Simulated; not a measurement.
# Cu4Sc4O8, PBE +U: a self-consistent calculation at fixed positions

Program: an electronic-structure code (development build), plane waves with its own PAW datasets. The cell matches entry 4000159 of the Crystallography Open Database, at 1.011 times its volume per atom.

## Input

Lengths are in Å, energies in eV and positions fractional. Keys for the starting density, mixing and convergence are left out.

```yaml
crystal:
  lattice:
    - [3.22777779, 0.0, 0.0]
    - [-3.22777779, 5.59066687, 0.0]
    - [0.0, 0.0, 11.44735145]
  atoms:
    - { symbol: Cu, position: [0.3333, 0.33335, 0.25] }
    - { symbol: Cu, position: [0.3333, 0.83335, 0.25] }
    - { symbol: Cu, position: [0.6666, 0.16665, 0.75] }
    - { symbol: Cu, position: [0.6666, 0.66665, 0.75] }
    - { symbol: Sc, position: [0.0, 0.0, 0.0] }
    - { symbol: Sc, position: [0.0, 0.5, 0.0] }
    - { symbol: Sc, position: [0.0, 0.0, 0.5] }
    - { symbol: Sc, position: [0.0, 0.5, 0.5] }
    - { symbol: O, position: [0.3333, 0.33335, 0.08945] }
    - { symbol: O, position: [0.3333, 0.83335, 0.08945] }
    - { symbol: O, position: [0.6666, 0.16665, 0.58945] }
    - { symbol: O, position: [0.6666, 0.66665, 0.58945] }
    - { symbol: O, position: [0.3333, 0.33335, 0.41055] }
    - { symbol: O, position: [0.3333, 0.83335, 0.41055] }
    - { symbol: O, position: [0.6667, 0.1667, 0.91055] }
    - { symbol: O, position: [0.6667, 0.6667, 0.91055] }
kpoints:
  mp_grid: { grid: [6, 3, 2], shift: [0.0, 0.5, 0.5] }
magnetization:
  spin_polarized: true
scf:
  occupations: { method: fermi_dirac }
hamiltonian:
  pseudopotentials: { kind: paw }
  xc: pbe
  hubbard:
    projectors: all-electron-ortho-atomic
    sites: [{ species: Cu, l: d, u: 3.41, j: 0.71 }]
basis:
  ecutwfc: 420
```

## Result

- Free energy: -39599.9678 eV per cell, -2474.9980 eV per atom (its zero depends on the PAW datasets)
- Energy extrapolated to zero smearing: -39599.9678 eV per cell
- Valence electrons: 168
- k-points at the start of the run: 18
- Spin: collinear, with every site's spin moment under 0.01 μB

Electrons near each atom are the smooth valence density's integral over a sphere (radii in Å: Cu 1.40, Sc 1.40, O 0.95). The spheres may overlap, only waves up to 11 Å⁻¹ are summed, and the values aren't ionic charges.

| Atom | Electrons |
|---|---|
| Cu 1 | 18.99 |
| Cu 2 | 18.99 |
| Cu 3 | 18.99 |
| Cu 4 | 18.99 |
| Sc 5 | 9.93 |
| Sc 6 | 9.93 |
| Sc 7 | 9.93 |
| Sc 8 | 9.93 |
| O 9 | 5.76 |
| O 10 | 5.76 |
| O 11 | 5.76 |
| O 12 | 5.76 |
| O 13 | 5.76 |
| O 14 | 5.76 |
| O 15 | 5.76 |
| O 16 | 5.76 |

Long-wave Fourier components of the smooth valence density, as its integral over the cell times exp(-iG·r), in electrons:

| h k l | d, Å | Re | Im |
|---|---|---|---|
| 0 0 2 | 5.724 | -14.2 | 0.00 |
| 0 0 4 | 2.862 | 59.7 | 0.00 |
| 1 0 0 | 2.795 | -21.8 | -0.01 |
| 1 -2 0 | 2.795 | -21.8 | -0.01 |
| 0 2 0 | 2.795 | -21.7 | 0.00 |
| 1 0 1 | 2.716 | -63.5 | -0.02 |
| 1 0 -1 | 2.716 | 63.5 | 0.02 |
| 1 -2 1 | 2.716 | 63.5 | 0.02 |
| 1 -2 -1 | 2.716 | -63.5 | -0.02 |
| 0 2 1 | 2.716 | 63.5 | 0.00 |
| 0 2 -1 | 2.716 | -63.5 | 0.00 |
| 1 0 2 | 2.512 | 41.2 | 0.01 |
| 1 0 -2 | 2.512 | 41.2 | 0.00 |
| 1 -2 2 | 2.512 | 41.2 | 0.01 |

This state isn't known to be the ground state.
